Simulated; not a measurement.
# BGdPd3, PBE: a self-consistent calculation at fixed positions

Program: an electronic-structure code (development build), plane waves with its own PAW datasets. The cell is a known structure type with other elements put in, at an estimated volume. It was generated, and needn't be a real material.

## Input

Lengths are in Å, energies in eV and positions fractional. Keys for the starting density, mixing and convergence are left out.

```yaml
crystal:
  lattice:
    - [4.1234256, 0.0, 0.0]
    - [0.0, 4.1234256, 0.0]
    - [0.0, 0.0, 4.1234256]
  atoms:
    - { symbol: B, position: [0.5, 0.5, 0.5] }
    - { symbol: Gd, position: [0.0, 0.0, 0.0] }
    - { symbol: Pd, position: [0.0, 0.5, 0.5] }
    - { symbol: Pd, position: [0.5, 0.0, 0.5] }
    - { symbol: Pd, position: [0.5, 0.5, 0.0] }
kpoints:
  mp_grid: { grid: [5, 5, 5], shift: [0.0, 0.0, 0.0] }
magnetization:
  spin_polarized: true
scf:
  occupations: { method: tetrahedron }
hamiltonian:
  pseudopotentials: { kind: paw }
  xc: pbe
basis:
  ecutwfc: 420
```

## Result

- Free energy: -30408.7480 eV per cell, -6081.7496 eV per atom (its zero depends on the PAW datasets)
- Valence electrons: 75
- k-points at the start of the run: 10
- Spin: collinear
- Total spin moment of the cell: about 7.1 μB

Electrons near each atom are the smooth valence density's integral over a sphere (radii in Å: B 1.15, Gd 1.40, Pd 1.40). The spheres may overlap, only waves up to 11 Å⁻¹ are summed, and the values aren't ionic charges. The spin moments are the program's own, from other spheres that don't overlap.

| Atom | Electrons | Spin moment, μB |
|---|---|---|
| B 1 | 3.52 | 0.01 |
| Gd 2 | 15.88 | 6.91 |
| Pd 3 | 17.73 | 0.02 |
| Pd 4 | 17.73 | 0.02 |
| Pd 5 | 17.73 | 0.02 |

Long-wave Fourier components of the smooth valence density, as its integral over the cell times exp(-iG·r), in electrons:

| h k l | d, Å | Re | Im |
|---|---|---|---|
| 0 0 1 | 4.123 | -3.10 | 0.00 |
| 0 1 0 | 4.123 | -3.10 | 0.00 |
| 1 0 0 | 4.123 | -3.10 | 0.00 |
| 0 1 1 | 2.916 | 0.06 | 0.00 |
| 0 1 -1 | 2.916 | 0.06 | 0.00 |
| 1 0 1 | 2.916 | 0.06 | 0.00 |
| 1 0 -1 | 2.916 | 0.06 | 0.00 |
| 1 1 0 | 2.916 | 0.06 | 0.00 |
| 1 -1 0 | 2.916 | 0.06 | 0.00 |
| 1 1 1 | 2.381 | 35.2 | 0.00 |
| 1 1 -1 | 2.381 | 35.2 | 0.00 |
| 1 -1 1 | 2.381 | 35.2 | 0.00 |
| 1 -1 -1 | 2.381 | 35.2 | 0.00 |
| 0 0 2 | 2.062 | 30.5 | 0.00 |

This state isn't known to be the ground state.
